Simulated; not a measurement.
# Zn4P4Ca2, PBE: a self-consistent calculation at fixed positions

Program: an electronic-structure code (development build), plane waves with its own PAW datasets. The cell is a slab in vacuum. It was generated, and needn't be a real material.

## Input

Lengths are in Å, energies in eV and positions fractional. Keys for the starting density, mixing and convergence are left out.

```yaml
crystal:
  lattice:
    - [6.627794, 0.0, 0.0]
    - [0.166005, -3.890012, 0.0]
    - [0.0, 0.0, 14.703398]
  atoms:
    - { symbol: Zn, position: [0.622251, 0.43066, 0.032849] }
    - { symbol: Zn, position: [0.654111, 0.899914, 0.27774] }
    - { symbol: Zn, position: [0.383201, 0.872696, 0.126901] }
    - { symbol: Zn, position: [0.388599, 0.382094, 0.36027] }
    - { symbol: P, position: [0.254678, 0.393508, 0.032943] }
    - { symbol: P, position: [0.265526, 0.918229, 0.279221] }
    - { symbol: P, position: [0.749451, 0.910175, 0.115621] }
    - { symbol: P, position: [0.75623, 0.433243, 0.366003] }
    - { symbol: Ca, position: [0.013713, 0.386892, 0.204308] }
    - { symbol: Ca, position: [0.053299, 0.90872, 0.435658] }
kpoints:
  mp_grid: { grid: [3, 5, 1], shift: [0.0, 0.0, 0.0] }
magnetization:
  spin_polarized: false
scf:
  occupations: { method: fermi_dirac }
  lower_state_search: "off"
hamiltonian:
  pseudopotentials: { kind: paw }
  xc: pbe
basis:
  ecutwfc: 420
```

## Result

- Free energy: -19935.2382 eV per cell, -1993.5238 eV per atom (its zero depends on the PAW datasets)
- Energy extrapolated to zero smearing: -19935.1721 eV per cell
- Valence electrons: 88
- k-points at the start of the run: 8
- Spin: not polarised

Electrons near each atom are the smooth valence density's integral over a sphere (radii in Å: Zn 1.40, P 1.39, Ca 1.40). The spheres may overlap, only waves up to 11 Å⁻¹ are summed, and the values aren't ionic charges.

| Atom | Electrons |
|---|---|
| Zn 1 | 11.21 |
| Zn 2 | 11.40 |
| Zn 3 | 11.41 |
| Zn 4 | 11.34 |
| P 5 | 4.26 |
| P 6 | 4.74 |
| P 7 | 4.57 |
| P 8 | 4.55 |
| Ca 9 | 8.55 |
| Ca 10 | 8.46 |

Long-wave Fourier components of the smooth valence density, as its integral over the cell times exp(-iG·r), in electrons:

| h k l | d, Å | Re | Im |
|---|---|---|---|
| 0 0 1 | 14.703 | 8.40 | -57.1 |
| 0 0 2 | 7.352 | -4.03 | 0.75 |
| 1 0 0 | 6.622 | -14.5 | -1.29 |
| 1 0 1 | 6.038 | -12.7 | 13.3 |
| 1 0 -1 | 6.038 | -10.6 | -4.41 |
| 1 0 2 | 4.920 | -0.06 | 1.04 |
| 1 0 -2 | 4.920 | -2.06 | -3.28 |
| 0 0 3 | 4.901 | 12.0 | -15.4 |
| 1 0 3 | 3.939 | -24.0 | 12.5 |
| 1 0 -3 | 3.939 | -9.56 | 0.89 |
| 0 1 0 | 3.890 | -0.81 | 1.17 |
| 0 1 1 | 3.761 | -3.21 | -4.55 |
| 0 1 -1 | 3.761 | -9.05 | 3.44 |
| 0 0 4 | 3.676 | -3.80 | -7.94 |

This state isn't known to be the ground state.
